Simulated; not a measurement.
# Cr2Se2, PBE with spin-orbit coupling: a self-consistent calculation at fixed positions

Program: an electronic-structure code (development build), plane waves with its own PAW datasets. The cell is a known structure type with other elements put in, at an estimated volume. It was generated, and needn't be a real material.

## Input

Lengths are in Å, energies in eV and positions fractional. Keys for the starting density, mixing and convergence are left out.

```yaml
crystal:
  lattice:
    - [2.00396949, 3.09709178, 0.0]
    - [2.00396949, -3.09709178, 0.0]
    - [1.2825829, 0.0, -6.24826842]
  atoms:
    - { symbol: Cr, position: [0.0, 0.0, 0.0], spin: 3, spin_axis: [0.54325, 0.83957, 0.0] }
    - { symbol: Cr, position: [0.0, 0.0, 0.5], spin: 3, spin_axis: [0.54325, 0.83957, 0.0] }
    - { symbol: Se, position: [0.32, 0.68, 0.75] }
    - { symbol: Se, position: [0.68, 0.32, 0.25] }
kpoints:
  mp_grid: { grid: [5, 5, 3], shift: [0.5, 0.5, 0.0] }
magnetization:
  noncollinear: true
  spin_orbit: true
scf:
  occupations: { method: fermi_dirac }
hamiltonian:
  pseudopotentials: { kind: paw_fr }
  xc: pbe
basis:
  ecutwfc: 420
```

## Result

- Free energy: -17695.1861 eV per cell, -4423.7965 eV per atom (its zero depends on the PAW datasets)
- Energy extrapolated to zero smearing: -17695.1565 eV per cell
- Valence electrons: 60
- k-points at the start of the run: 38
- Spin: spinor wavefunctions
- Total spin moment of the cell: about (6.3, 0.7, -0.7) μB

Electrons near each atom are the smooth valence density's integral over a sphere (radii in Å: Cr 1.40, Se 1.40). The spheres may overlap, only waves up to 11 Å⁻¹ are summed, and the values aren't ionic charges. The spin moments are the program's own, under a smooth weight round each atom that overlaps its neighbours', so an atom can show some of a neighbour's spin and they needn't add up to the total.

| Atom | Electrons | Spin moment (x, y, z), μB |
|---|---|---|
| Cr 1 | 13.12 | 2.47, 2.05, -0.28 |
| Cr 2 | 13.12 | 2.88, -1.42, -0.31 |
| Se 3 | 15.18 | 0.02, 0.00, 0.00 |
| Se 4 | 15.18 | 0.02, 0.00, 0.00 |

Long-wave Fourier components of the smooth valence density, as the integral over the cell of the density times exp(-iG·r), in electrons:

| h k l | d, Å | Re | Im |
|---|---|---|---|
| 0 1 0 | 3.316 | 10.1 | 0.00 |
| 1 0 0 | 3.316 | 10.1 | 0.00 |
| 0 1 1 | 3.160 | -20.4 | 0.00 |
| 1 0 1 | 3.160 | 20.4 | 0.00 |
| 0 0 2 | 3.124 | -3.15 | 0.00 |
| 1 -1 0 | 3.097 | 4.95 | 0.00 |
| 1 -1 1 | 2.775 | -15.9 | 0.00 |
| 1 -1 -1 | 2.775 | 15.9 | 0.00 |
| 0 1 -1 | 2.743 | 18.5 | 0.00 |
| 1 0 -1 | 2.743 | -18.5 | 0.00 |
| 0 1 2 | 2.495 | 24.6 | 0.00 |
| 1 0 2 | 2.495 | 24.6 | 0.00 |
| 1 -1 2 | 2.200 | 25.5 | 0.00 |
| 1 -1 -2 | 2.200 | 25.5 | 0.00 |

This state isn't known to be the ground state.
